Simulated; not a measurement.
# In2Si2Te6, r2SCAN: a self-consistent calculation at fixed positions

Program: an electronic-structure code (development build), plane waves with its own PAW datasets. The cell is a slab in vacuum. It was generated, and needn't be a real material.

## Input

Lengths are in Å, energies in eV and positions fractional. Keys for the starting density, mixing and convergence are left out.

```yaml
crystal:
  lattice:
    - [7.047454, 0.0, 0.0]
    - [3.804947, -5.845722, 0.0]
    - [0.0, 0.0, 26.10631211]
  atoms:
    - { symbol: In, position: [0.368604, 0.294062, 0.4090516] }
    - { symbol: In, position: [0.379964, 0.374217, 0.67440824] }
    - { symbol: Si, position: [0.002184, 0.019552, 0.36283621] }
    - { symbol: Si, position: [0.973781, 0.102076, 0.63267832] }
    - { symbol: Te, position: [0.625857, 0.041904, 0.32559176] }
    - { symbol: Te, position: [0.652056, 0.056633, 0.61297493] }
    - { symbol: Te, position: [0.990425, 0.381558, 0.33658836] }
    - { symbol: Te, position: [0.057634, 0.363243, 0.60092925] }
    - { symbol: Te, position: [0.346451, 0.67268, 0.34072219] }
    - { symbol: Te, position: [0.344556, 0.706202, 0.61019849] }
kpoints:
  mp_grid: { grid: [3, 3, 1], shift: [0.0, 0.5, 0.0] }
magnetization:
  spin_polarized: false
scf:
  occupations: { method: fermi_dirac }
  lower_state_search: "off"
hamiltonian:
  pseudopotentials: { kind: paw }
  xc: r2scan
efield:
  axis: 3
  dipole_correction: true
  amplitude: 0.038
basis:
  ecutwfc: 500
```

## Result

- Free energy: -54466.5485 eV per cell, -5446.6549 eV per atom (its zero depends on the PAW datasets)
- Energy extrapolated to zero smearing: -54466.4077 eV per cell
- Valence electrons: 130
- k-points at the start of the run: 5
- Spin: not polarised

Electrons near each atom are the smooth valence density's integral over a sphere (radii in Å: In 1.40, Si 1.40, Te 1.40). The spheres may overlap, only waves up to 11 Å⁻¹ are summed, and the values aren't ionic charges.

| Atom | Electrons |
|---|---|
| In 1 | 11.35 |
| In 2 | 11.50 |
| Si 3 | 3.13 |
| Si 4 | 3.27 |
| Te 5 | 14.02 |
| Te 6 | 14.17 |
| Te 7 | 14.02 |
| Te 8 | 14.15 |
| Te 9 | 14.10 |
| Te 10 | 14.08 |

Long-wave Fourier components of the smooth valence density, as the integral over the cell of the density times exp(-iG·r), in electrons:

| h k l | d, Å | Re | Im |
|---|---|---|---|
| 0 0 1 | 26.106 | -83.0 | -6.78 |
| 0 0 2 | 13.053 | -15.8 | -3.79 |
| 0 0 3 | 8.702 | 83.2 | 25.5 |
| 0 0 4 | 6.527 | -76.5 | -33.8 |
| 1 1 0 | 6.163 | -5.45 | 21.6 |
| 1 1 1 | 5.998 | -1.01 | -8.06 |
| 1 1 -1 | 5.998 | 9.56 | -17.4 |
| 1 0 0 | 5.907 | -16.4 | -20.9 |
| 0 1 0 | 5.846 | -8.87 | -22.7 |
| 1 0 1 | 5.761 | 14.0 | 13.0 |
| 1 0 -1 | 5.761 | 4.69 | 17.3 |
| 0 1 1 | 5.705 | 7.75 | 12.5 |
| 0 1 -1 | 5.705 | 3.79 | 17.9 |
| 1 1 2 | 5.573 | 0.46 | -9.14 |

This state isn't known to be the ground state.
